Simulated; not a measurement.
# LaCsNb2O7, r2SCAN with spin-orbit coupling: a self-consistent calculation at fixed positions

Program: an electronic-structure code (development build), plane waves with its own PAW datasets. The cell is strained, with displaced atoms. It was generated, and needn't be a real material.

## Input

Lengths are in Å, energies in eV and positions fractional. Keys for the starting density, mixing and convergence are left out.

```yaml
crystal:
  lattice:
    - [3.88475, -0.003082, 0.010613]
    - [-0.003082, 3.881531, -0.011218]
    - [0.030307, -0.032036, 11.162725]
  atoms:
    - { symbol: La, position: [0.97509, 0.993701, 0.003357] }
    - { symbol: Cs, position: [0.992027, 0.985748, 0.497304] }
    - { symbol: Nb, position: [0.491299, 0.493368, 0.198962] }
    - { symbol: Nb, position: [0.483128, 0.481183, 0.796477] }
    - { symbol: O, position: [0.011041, 0.502153, 0.161598] }
    - { symbol: O, position: [0.506663, 0.013441, 0.163925] }
    - { symbol: O, position: [0.020257, 0.491118, 0.839705] }
    - { symbol: O, position: [0.506976, 0.002375, 0.835778] }
    - { symbol: O, position: [0.497992, 0.513792, 0.364146] }
    - { symbol: O, position: [0.499013, 0.480539, 0.638749] }
    - { symbol: O, position: [0.482872, 0.493157, 0.002136] }
kpoints:
  mp_grid: { grid: [5, 5, 2], shift: [0.5, 0.0, 0.0] }
magnetization:
  noncollinear: true
  spin_orbit: true
scf:
  occupations: { method: fermi_dirac }
hamiltonian:
  pseudopotentials: { kind: paw_fr }
  xc: r2scan
basis:
  ecutwfc: 500
```

## Result

- Free energy: -25035.6065 eV per cell, -2275.9642 eV per atom (its zero depends on the PAW datasets)
- Energy extrapolated to zero smearing: -25035.6065 eV per cell
- Valence electrons: 88
- k-points at the start of the run: 26
- Spin: spinor wavefunctions, with every site's spin moment under 0.01 μB

Electrons near each atom are the smooth valence density's integral over a sphere (radii in Å: La 1.40, Cs 1.40, Nb 1.40, O 0.95). The spheres may overlap, only waves up to 11 Å⁻¹ are summed, and the values aren't ionic charges.

| Atom | Electrons |
|---|---|
| La 1 | 8.10 |
| Cs 2 | 6.70 |
| Nb 3 | 12.18 |
| Nb 4 | 12.39 |
| O 5 | 5.85 |
| O 6 | 5.85 |
| O 7 | 5.85 |
| O 8 | 5.83 |
| O 9 | 5.68 |
| O 10 | 5.76 |
| O 11 | 5.74 |

Long-wave Fourier components of the smooth valence density, as the integral over the cell of the density times exp(-iG·r), in electrons:

| h k l | d, Å | Re | Im |
|---|---|---|---|
| 0 0 1 | 11.162 | 19.7 | -0.27 |
| 0 0 2 | 5.581 | -8.83 | -0.64 |
| 1 0 0 | 3.885 | -22.0 | -1.46 |
| 0 1 0 | 3.881 | -21.9 | -1.86 |
| 0 0 3 | 3.721 | -17.9 | -1.48 |
| 1 0 1 | 3.675 | -1.42 | -0.82 |
| 0 1 -1 | 3.673 | -3.75 | -0.91 |
| 1 0 -1 | 3.663 | -2.66 | -0.29 |
| 0 1 1 | 3.660 | -0.95 | -1.15 |
| 1 0 2 | 3.197 | 16.8 | 1.89 |
| 0 1 -2 | 3.195 | 16.3 | 1.22 |
| 1 0 -2 | 3.180 | 15.7 | 1.12 |
| 0 1 2 | 3.178 | 14.8 | 1.89 |
| 0 0 4 | 2.791 | -3.87 | 0.19 |

This state isn't known to be the ground state.
